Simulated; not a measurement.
# ZrRh3, PBE +U: a self-consistent calculation at fixed positions

Program: an electronic-structure code (development build), plane waves with its own PAW datasets. The cell is a known structure type with other elements put in, at an estimated volume. It was generated, and needn't be a real material.

## Input

Lengths are in Å, energies in eV and positions fractional. Keys for the starting density, mixing and convergence are left out.

```yaml
crystal:
  lattice:
    - [3.79723486, 0.0, 0.0]
    - [0.0, 3.79723486, 0.0]
    - [0.0, 0.0, 3.79723486]
  atoms:
    - { symbol: Zr, position: [0.0, 0.0, 0.0] }
    - { symbol: Rh, position: [0.0, 0.5, 0.5], spin: 1.0 }
    - { symbol: Rh, position: [0.5, 0.0, 0.5], spin: 1.0 }
    - { symbol: Rh, position: [0.5, 0.5, 0.0], spin: 1.0 }
kpoints:
  mp_grid: { grid: [5, 5, 5], shift: [0.5, 0.5, 0.5] }
magnetization:
  spin_polarized: true
scf:
  occupations: { method: fermi_dirac }
  lower_state_search: "off"
hamiltonian:
  pseudopotentials: { kind: paw }
  xc: pbe
  hubbard:
    projectors: all-electron-ortho-atomic
    sites: [{ species: Rh, l: d, u_eff: 3.9 }]
basis:
  ecutwfc: 420
```

## Result

- Free energy: -23386.7049 eV per cell, -5846.6762 eV per atom (its zero depends on the PAW datasets)
- Energy extrapolated to zero smearing: -23386.6562 eV per cell
- Valence electrons: 63
- k-points at the start of the run: 10
- Spin: collinear, with every site's spin moment under 0.01 μB

Electrons near each atom are the smooth valence density's integral over a sphere (radii in Å: Zr 1.40, Rh 1.40). The spheres may overlap, only waves up to 11 Å⁻¹ are summed, and the values aren't ionic charges.

| Atom | Electrons |
|---|---|
| Zr 1 | 10.47 |
| Rh 2 | 16.76 |
| Rh 3 | 16.76 |
| Rh 4 | 16.76 |

Long-wave Fourier components of the smooth valence density, as its integral over the cell times exp(-iG·r), in electrons:

| h k l | d, Å | Re | Im |
|---|---|---|---|
| 0 0 1 | 3.797 | -5.20 | 0.00 |
| 0 1 0 | 3.797 | -5.20 | 0.00 |
| 1 0 0 | 3.797 | -5.20 | 0.00 |
| 0 1 1 | 2.685 | -4.60 | 0.00 |
| 0 1 -1 | 2.685 | -4.60 | 0.00 |
| 1 0 1 | 2.685 | -4.60 | 0.00 |
| 1 0 -1 | 2.685 | -4.60 | 0.00 |
| 1 1 0 | 2.685 | -4.60 | 0.00 |
| 1 -1 0 | 2.685 | -4.60 | 0.00 |
| 1 1 1 | 2.192 | 26.6 | 0.00 |
| 1 1 -1 | 2.192 | 26.6 | 0.00 |
| 1 -1 1 | 2.192 | 26.6 | 0.00 |
| 1 -1 -1 | 2.192 | 26.6 | 0.00 |
| 0 0 2 | 1.899 | 21.3 | 0.00 |

This state isn't known to be the ground state.
